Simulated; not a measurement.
# Cu2GeRuS4, CAM-B3LYP: a self-consistent calculation at fixed positions

Program: an electronic-structure code (development build), plane waves with its own PAW datasets. The cell is a known structure type with other elements put in, at an estimated volume. It was generated, and needn't be a real material.

## Input

Lengths are in Å, energies in eV and positions fractional. Keys for the starting density, mixing and convergence are left out.

```yaml
crystal:
  lattice:
    - [0.0, 5.434592, 0.0]
    - [5.434592, 0.0, 0.0]
    - [2.717296, 2.717296, -5.349748]
  atoms:
    - { symbol: Cu, position: [0.25, 0.75, 0.5] }
    - { symbol: Cu, position: [0.75, 0.25, 0.5] }
    - { symbol: Ge, position: [0.5, 0.5, 0.0] }
    - { symbol: Ru, position: [0.0, 0.0, 0.0] }
    - { symbol: S, position: [0.3794, 0.3794, 0.7526] }
    - { symbol: S, position: [0.6206, 0.132, 0.2474] }
    - { symbol: S, position: [0.868, 0.868, 0.7526] }
    - { symbol: S, position: [0.132, 0.6206, 0.2474] }
kpoints:
  mp_grid: { grid: [2, 2, 2], shift: [0, 0, 0] }
magnetization:
  spin_polarized: false
scf:
  occupations: { method: fermi_dirac }
hamiltonian:
  pseudopotentials: { kind: paw }
  xc: cam_b3lyp
basis:
  ecutwfc: 420
```

## Result

The hybrid ran on the mesh above. Its free energy and density were then corrected to a 4×4×4 mesh, by adding the change that a BLYP run showed between the two meshes.

- Free energy: -27096.9867 eV per cell, -3387.1233 eV per atom (its zero depends on the PAW datasets)
- Valence electrons: 92
- k-points at the start of the run: 4
- Spin: not polarised

Electrons near each atom are the smooth valence density's integral over a sphere (radii in Å: Cu 1.40, Ge 1.40, Ru 1.40, S 1.32). The spheres may overlap, only waves up to 11 Å⁻¹ are summed, and the values aren't ionic charges.

| Atom | Electrons |
|---|---|
| Cu 1 | 18.67 |
| Cu 2 | 18.67 |
| Ge 3 | 13.13 |
| Ru 4 | 15.11 |
| S 5 | 5.47 |
| S 6 | 5.47 |
| S 7 | 5.47 |
| S 8 | 5.47 |

Long-wave Fourier components of the smooth valence density, as its integral over the cell times exp(-iG·r), in electrons:

| h k l | d, Å | Re | Im |
|---|---|---|---|
| 0 0 1 | 5.350 | -8.84 | 0.00 |
| 0 1 0 | 4.845 | 0.78 | 0.00 |
| 0 1 1 | 4.845 | 0.78 | 0.00 |
| 1 0 0 | 4.845 | 0.78 | 0.00 |
| 1 0 1 | 4.845 | 0.78 | 0.00 |
| 1 1 1 | 3.843 | -9.85 | 0.00 |
| 1 -1 0 | 3.843 | -9.85 | 0.00 |
| 1 1 0 | 3.121 | 49.5 | 11.2 |
| 1 1 2 | 3.121 | 49.5 | -11.2 |
| 1 -1 1 | 3.121 | 49.5 | 11.2 |
| 1 -1 -1 | 3.121 | 49.5 | -11.2 |
| 0 1 2 | 2.982 | 0.34 | 0.00 |
| 0 1 -1 | 2.982 | 0.34 | 0.00 |
| 1 0 2 | 2.982 | 0.34 | 0.00 |

This state isn't known to be the ground state.
